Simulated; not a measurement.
# NdBaFe2O5, a composed functional: a self-consistent calculation at fixed positions

Program: an electronic-structure code (development build), plane waves with its own PAW datasets. The cell matches entry 4113937 of the Crystallography Open Database, at 0.985 times its volume per atom.

## Input

Lengths are in Å, energies in eV and positions fractional. Keys for the starting density, mixing and convergence are left out.

```yaml
crystal:
  lattice:
    - [3.951201, 0.0, 0.0]
    - [0.0, 3.945002, 0.0]
    - [0.0, 0.0, 7.62052]
  atoms:
    - { symbol: Nd, position: [0.0, 0.0, 0.5] }
    - { symbol: Ba, position: [0.0, 0.0, 0.0] }
    - { symbol: Fe, position: [0.5, 0.5, 0.25847] }
    - { symbol: Fe, position: [0.5, 0.5, 0.74153] }
    - { symbol: O, position: [0.5, 0.5, 0.0] }
    - { symbol: O, position: [0.5, 0.0, 0.3047] }
    - { symbol: O, position: [0.5, 0.0, 0.6953] }
    - { symbol: O, position: [0.0, 0.5, 0.305] }
    - { symbol: O, position: [0.0, 0.5, 0.695] }
kpoints:
  mp_grid: { grid: [5, 5, 3], shift: [0.0, 0.5, 0.5] }
magnetization:
  spin_polarized: false
scf:
  occupations: { method: fermi_dirac }
  lower_state_search: "off"
hamiltonian:
  pseudopotentials: { kind: paw }
  xc: { exchange: slater, correlation: pbe }
basis:
  ecutwfc: 420
```

## Result

- Free energy: -24317.1228 eV per cell, -2701.9025 eV per atom (its zero depends on the PAW datasets)
- Energy extrapolated to zero smearing: -24316.7294 eV per cell
- Valence electrons: 86
- k-points at the start of the run: 18
- Spin: not polarised

Electrons near each atom are the smooth valence density's integral over a sphere (radii in Å: Nd 1.40, Ba 1.40, Fe 1.40, O 0.95). The spheres may overlap, only waves up to 11 Å⁻¹ are summed, and the values aren't ionic charges.

| Atom | Electrons |
|---|---|
| Nd 1 | 11.50 |
| Ba 2 | 7.34 |
| Fe 3 | 16.11 |
| Fe 4 | 16.11 |
| O 5 | 5.55 |
| O 6 | 5.56 |
| O 7 | 5.56 |
| O 8 | 5.56 |
| O 9 | 5.56 |

Long-wave Fourier components of the smooth valence density, as the integral over the cell of the density times exp(-iG·r), in electrons:

| h k l | d, Å | Re | Im |
|---|---|---|---|
| 0 0 1 | 7.620 | -7.52 | 0.00 |
| 1 0 0 | 3.951 | -17.0 | 0.00 |
| 0 1 0 | 3.945 | -17.0 | 0.00 |
| 0 0 2 | 3.810 | -22.3 | 0.00 |
| 1 0 1 | 3.508 | -6.93 | 0.00 |
| 1 0 -1 | 3.508 | -6.93 | 0.00 |
| 0 1 1 | 3.503 | -6.89 | 0.00 |
| 0 1 -1 | 3.503 | -6.89 | 0.00 |
| 1 1 0 | 2.792 | 18.0 | 0.00 |
| 1 -1 0 | 2.792 | 18.0 | 0.00 |
| 1 0 2 | 2.743 | 25.8 | 0.00 |
| 1 0 -2 | 2.743 | 25.8 | 0.00 |
| 0 1 2 | 2.741 | 25.7 | 0.00 |
| 0 1 -2 | 2.741 | 25.7 | 0.00 |

This state isn't known to be the ground state. Spin polarisation was switched off, and a magnetic state may lie much lower.
